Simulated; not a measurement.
# Eu4Se8Co2S, PBE +U: a self-consistent calculation at fixed positions

Program: an electronic-structure code (development build), plane waves with its own PAW datasets. The cell is a crystal's, with a point defect. It was generated, and needn't be a real material.

## Input

Lengths are in Å, energies in eV and positions fractional. Keys for the starting density, mixing and convergence are left out.

```yaml
crystal:
  lattice:
    - [7.203938, 0.001338, -0.025568]
    - [0.001356, 7.30969, -0.007147]
    - [-2.731736, -0.00859, 8.252935]
  atoms:
    - { symbol: Eu, position: [0.721072, 0.225361, 0.057502], spin: 7.0 }
    - { symbol: Eu, position: [0.277701, 0.718561, 0.946793], spin: 7.0 }
    - { symbol: Eu, position: [0.746937, 0.21762, 0.571866], spin: 7.0 }
    - { symbol: Eu, position: [0.24354, 0.710722, 0.434901], spin: 7.0 }
    - { symbol: Se, position: [0.084052, 0.277868, 0.38276] }
    - { symbol: Se, position: [0.918916, 0.778741, 0.60335] }
    - { symbol: Se, position: [0.084788, 0.291179, 0.922308] }
    - { symbol: Se, position: [0.906829, 0.785014, 0.071178] }
    - { symbol: Se, position: [0.522606, 0.490125, 0.26228] }
    - { symbol: Se, position: [0.486131, 0.995733, 0.74365] }
    - { symbol: Co, position: [0.264552, 0.255093, 0.198083], spin: 3.0 }
    - { symbol: Co, position: [0.720129, 0.754583, 0.800573], spin: 3.0 }
    - { symbol: Se, position: [0.479826, 0.975865, 0.247684] }
    - { symbol: Se, position: [0.523792, 0.477252, 0.736189] }
    - { symbol: S, position: [0.260788, 0.259638, 0.701884] }
kpoints:
  mp_grid: { grid: [3, 3, 3], shift: [0.5, 0.0, 0.5] }
magnetization:
  spin_polarized: true
scf:
  occupations: { method: gaussian, width: 0.0193 }
hamiltonian:
  pseudopotentials: { kind: paw }
  xc: pbe
  hubbard:
    sites:
      - { species: Co, l: d, u_eff: 4.87 }
      - { species: Eu, l: f, u_eff: 5.53 }
    projectors: all-electron-ortho-atomic
basis:
  ecutwfc: 420
```

## Result

- Free energy: -89980.8648 eV per cell, -5998.7243 eV per atom (its zero depends on the PAW datasets)
- Energy extrapolated to zero smearing: -89980.8645 eV per cell
- Valence electrons: 236
- k-points at the start of the run: 14
- Spin: collinear

Electrons near each atom are the smooth valence density's integral over a sphere (radii in Å: Eu 1.40, Se 1.40, Co 1.39, S 1.32). The spheres may overlap, only waves up to 11 Å⁻¹ are summed, and the values aren't ionic charges. The spin moments are the program's own, from other spheres that don't overlap.

| Atom | Electrons | Spin moment, μB |
|---|---|---|
| Eu 1 | 14.78 | 6.92 |
| Eu 2 | 14.75 | 6.90 |
| Eu 3 | 14.75 | 6.92 |
| Eu 4 | 14.74 | 6.92 |
| Se 5 | 14.98 | -0.04 |
| Se 6 | 14.89 | -0.13 |
| Se 7 | 14.99 | -0.02 |
| Se 8 | 14.96 | -0.04 |
| Se 9 | 14.97 | -0.10 |
| Se 10 | 15.05 | -0.03 |
| Co 11 | 16.36 | 2.35 |
| Co 12 | 16.44 | 1.95 |
| Se 13 | 14.96 | -0.12 |
| Se 14 | 15.06 | -0.02 |
| S 15 | 5.10 | -0.07 |

Long-wave Fourier components of the smooth valence density, as its integral over the cell times exp(-iG·r), in electrons:

| h k l | d, Å | Re | Im |
|---|---|---|---|
| 0 0 1 | 8.243 | 10.5 | 4.66 |
| 0 1 0 | 7.310 | -2.05 | -5.46 |
| 1 0 0 | 6.831 | -17.4 | -3.53 |
| 1 0 -1 | 6.341 | 28.9 | 3.44 |
| 0 1 -1 | 5.474 | 26.6 | -0.92 |
| 0 1 1 | 5.464 | -23.7 | 3.07 |
| 1 -1 0 | 4.992 | 8.38 | 10.6 |
| 1 1 0 | 4.990 | -9.78 | 10.8 |
| 1 1 -1 | 4.793 | -8.93 | 1.58 |
| 1 -1 -1 | 4.787 | 5.93 | -0.31 |
| 1 0 1 | 4.592 | -29.2 | -0.44 |
| 1 0 -2 | 4.162 | 30.0 | 0.03 |
| 0 0 2 | 4.122 | -22.4 | -4.06 |
| 1 -1 1 | 3.890 | 8.57 | 5.07 |

This state isn't known to be the ground state.
